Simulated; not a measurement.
# Na3Zr2Se6, PBE: a self-consistent calculation at fixed positions

Program: an electronic-structure code (development build), plane waves with its own PAW datasets. The cell is a crystal's, with a point defect. It was generated, and needn't be a real material.

## Input

Lengths are in Å, energies in eV and positions fractional. Keys for the starting density, mixing and convergence are left out.

```yaml
crystal:
  lattice:
    - [7.125238, -0.022264, 0.0013]
    - [3.581925, -6.178278, -0.006437]
    - [2.406249, -0.01563, -7.068875]
  atoms:
    - { symbol: Na, position: [0.987389, 0.011898, 0.015208] }
    - { symbol: Na, position: [0.128581, 0.699985, 0.496589] }
    - { symbol: Zr, position: [0.678725, 0.664952, 0.027251] }
    - { symbol: Zr, position: [0.336236, 0.355916, 0.997206] }
    - { symbol: Na, position: [0.489907, 0.999726, 0.499469] }
    - { symbol: Se, position: [0.909196, 0.662542, 0.209266] }
    - { symbol: Se, position: [0.433775, 0.61555, 0.783469] }
    - { symbol: Se, position: [0.094032, 0.35482, 0.763065] }
    - { symbol: Se, position: [0.548181, 0.366258, 0.246124] }
    - { symbol: Se, position: [0.262742, 0.004865, 0.234778] }
    - { symbol: Se, position: [0.734548, 0.97977, 0.775586] }
kpoints:
  mp_grid: { grid: [3, 3, 3], shift: [0.0, 0.0, 0.5] }
magnetization:
  spin_polarized: false
scf:
  occupations: { method: fermi_dirac }
  lower_state_search: "off"
hamiltonian:
  pseudopotentials: { kind: paw }
  xc: pbe
basis:
  ecutwfc: 420
```

## Result

- Free energy: -45653.5881 eV per cell, -4150.3262 eV per atom (its zero depends on the PAW datasets)
- Energy extrapolated to zero smearing: -45653.4939 eV per cell
- Valence electrons: 147
- k-points at the start of the run: 14
- Spin: not polarised

Electrons near each atom are the smooth valence density's integral over a sphere (radii in Å: Na 1.40, Zr 1.40, Se 1.40). The spheres may overlap, only waves up to 11 Å⁻¹ are summed, and the values aren't ionic charges.

| Atom | Electrons |
|---|---|
| Na 1 | 8.27 |
| Na 2 | 8.23 |
| Zr 3 | 9.82 |
| Zr 4 | 9.82 |
| Na 5 | 8.21 |
| Se 6 | 15.14 |
| Se 7 | 15.04 |
| Se 8 | 14.94 |
| Se 9 | 15.00 |
| Se 10 | 14.96 |
| Se 11 | 14.96 |

Long-wave Fourier components of the smooth valence density, as its integral over the cell times exp(-iG·r), in electrons:

| h k l | d, Å | Re | Im |
|---|---|---|---|
| 0 0 1 | 7.069 | 24.1 | -2.55 |
| 0 1 0 | 6.167 | -5.33 | 8.86 |
| 1 1 0 | 5.931 | -10.1 | 12.0 |
| 1 0 0 | 5.905 | -8.85 | -7.04 |
| 1 1 1 | 5.355 | -5.18 | -5.56 |
| 1 0 1 | 5.328 | 0.85 | 8.75 |
| 0 1 1 | 4.652 | -6.10 | -5.89 |
| 0 1 -1 | 4.642 | -10.7 | -0.74 |
| 1 1 -1 | 4.016 | 8.94 | -2.25 |
| 1 0 -1 | 4.012 | 4.31 | 7.04 |
| 0 0 2 | 3.535 | -34.1 | -1.16 |
| 1 2 0 | 3.519 | -2.78 | -4.96 |
| 2 1 1 | 3.516 | -3.36 | -6.60 |
| 1 1 2 | 3.506 | -2.34 | 10.7 |

This state isn't known to be the ground state.
